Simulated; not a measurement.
# Al2Ge2Yb, a composed functional: a self-consistent calculation at fixed positions

Program: an electronic-structure code (development build), plane waves with its own PAW datasets. The cell is a crystal's, with a point defect. It was generated, and needn't be a real material.

## Input

Lengths are in Å, energies in eV and positions fractional. Keys for the starting density, mixing and convergence are left out.

```yaml
crystal:
  lattice:
    - [2.132092, 3.665321, -0.021096]
    - [-2.086478, 3.638986, -0.026297]
    - [0.008799, -0.046285, 7.280888]
  atoms:
    - { symbol: Al, position: [0.001414, 0.009917, 0.00093] }
    - { symbol: Ge, position: [0.335182, 0.33162, 0.266576] }
    - { symbol: Ge, position: [0.670563, 0.66454, 0.747481] }
    - { symbol: Al, position: [0.337303, 0.328143, 0.630989] }
    - { symbol: Yb, position: [0.666768, 0.662502, 0.373643] }
kpoints:
  mp_grid: { grid: [3, 3, 2], shift: [0, 0, 0] }
magnetization:
  spin_polarized: false
scf:
  occupations: { method: fermi_dirac }
hamiltonian:
  pseudopotentials: { kind: paw }
  xc:
    exchange: pbe
    correlation: pbe
    exx: { coeff: 0.396, omega: 0.278 }
basis:
  ecutwfc: 420
```

## Result

The hybrid ran on the mesh above. Its free energy and density were then corrected to a 5×5×3 mesh, by adding the change that a PBE run showed between the two meshes.

- Free energy: -23460.3880 eV per cell, -4692.0776 eV per atom (its zero depends on the PAW datasets)
- Valence electrons: 58
- k-points at the start of the run: 10
- Spin: not polarised

Electrons near each atom are the smooth valence density's integral over a sphere (radii in Å: Al 1.40, Ge 1.40, Yb 1.40). The spheres may overlap, only waves up to 11 Å⁻¹ are summed, and the values aren't ionic charges.

| Atom | Electrons |
|---|---|
| Al 1 | 1.58 |
| Ge 2 | 13.21 |
| Ge 3 | 13.05 |
| Al 4 | 2.12 |
| Yb 5 | 22.49 |

Long-wave Fourier components of the smooth valence density, as its integral over the cell times exp(-iG·r), in electrons:

| h k l | d, Å | Re | Im |
|---|---|---|---|
| 0 0 1 | 7.280 | -16.4 | -14.2 |
| 1 0 0 | 3.673 | -19.5 | 15.3 |
| 1 1 0 | 3.652 | -19.2 | -15.3 |
| 0 0 2 | 3.640 | -20.8 | 19.2 |
| 0 1 0 | 3.633 | -19.9 | 14.6 |
| 1 0 -1 | 3.285 | 14.1 | -15.6 |
| 1 1 -1 | 3.281 | 1.01 | 3.97 |
| 1 0 1 | 3.274 | 1.02 | -3.20 |
| 0 1 -1 | 3.262 | 14.4 | -15.2 |
| 1 1 1 | 3.247 | 13.5 | 14.9 |
| 0 1 1 | 3.240 | 1.12 | -3.24 |
| 1 1 -2 | 2.595 | -2.51 | 8.20 |
| 1 0 -2 | 2.591 | 20.1 | 7.70 |
| 0 1 -2 | 2.583 | 20.0 | 8.26 |

This state isn't known to be the ground state.
